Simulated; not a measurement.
# Rh3B2Ce, PBE: a self-consistent calculation at fixed positions

Program: an electronic-structure code (development build), plane waves with its own PAW datasets. The cell matches entry 1510971 of the Crystallography Open Database, at 1.038 times its volume per atom.

## Input

Lengths are in Å, energies in eV and positions fractional. Keys for the starting density, mixing and convergence are left out.

```yaml
crystal:
  lattice:
    - [2.768507, 4.795192, 0.0]
    - [-2.768507, 4.795192, 0.0]
    - [0.0, 0.0, 3.128428]
  atoms:
    - { symbol: Rh, position: [0.5, 0.5, 0.5] }
    - { symbol: Rh, position: [0.5, 0.0, 0.5] }
    - { symbol: Rh, position: [0.0, 0.5, 0.5] }
    - { symbol: B, position: [0.3333, 0.3334, 0.0] }
    - { symbol: B, position: [0.6666, 0.6667, 0.0] }
    - { symbol: Ce, position: [0.0, 0.0, 0.0] }
kpoints:
  mp_grid: { grid: [4, 4, 6], shift: [0.0, 0.0, 0.5] }
magnetization:
  spin_polarized: false
scf:
  occupations: { method: fermi_dirac }
  lower_state_search: "off"
hamiltonian:
  pseudopotentials: { kind: paw }
  xc: pbe
basis:
  ecutwfc: 420
```

## Result

- Free energy: -26100.1857 eV per cell, -4350.0310 eV per atom (its zero depends on the PAW datasets)
- Energy extrapolated to zero smearing: -26100.0630 eV per cell
- Valence electrons: 69
- k-points at the start of the run: 21
- Spin: not polarised

Electrons near each atom are the smooth valence density's integral over a sphere (radii in Å: Rh 1.40, B 1.15, Ce 1.40). The spheres may overlap, only waves up to 11 Å⁻¹ are summed, and the values aren't ionic charges.

| Atom | Electrons |
|---|---|
| Rh 1 | 16.53 |
| Rh 2 | 16.53 |
| Rh 3 | 16.53 |
| B 4 | 2.91 |
| B 5 | 2.91 |
| Ce 6 | 9.41 |

Long-wave Fourier components of the smooth valence density, as its integral over the cell times exp(-iG·r), in electrons:

| h k l | d, Å | Re | Im |
|---|---|---|---|
| 0 1 0 | 4.795 | -8.23 | 0.00 |
| 1 0 0 | 4.795 | -8.23 | 0.00 |
| 1 1 0 | 4.795 | -8.23 | 0.00 |
| 0 0 1 | 3.128 | -25.4 | 0.00 |
| 1 -1 0 | 2.768 | -3.85 | 0.00 |
| 1 2 0 | 2.768 | -3.85 | 0.00 |
| 2 1 0 | 2.768 | -3.85 | 0.00 |
| 0 1 1 | 2.620 | 11.8 | 0.00 |
| 0 1 -1 | 2.620 | 11.8 | 0.00 |
| 1 0 1 | 2.620 | 11.8 | 0.00 |
| 1 0 -1 | 2.620 | 11.8 | 0.00 |
| 1 1 1 | 2.620 | 11.8 | 0.00 |
| 1 1 -1 | 2.620 | 11.8 | 0.00 |
| 0 2 0 | 2.398 | 27.5 | 0.00 |

This state isn't known to be the ground state.
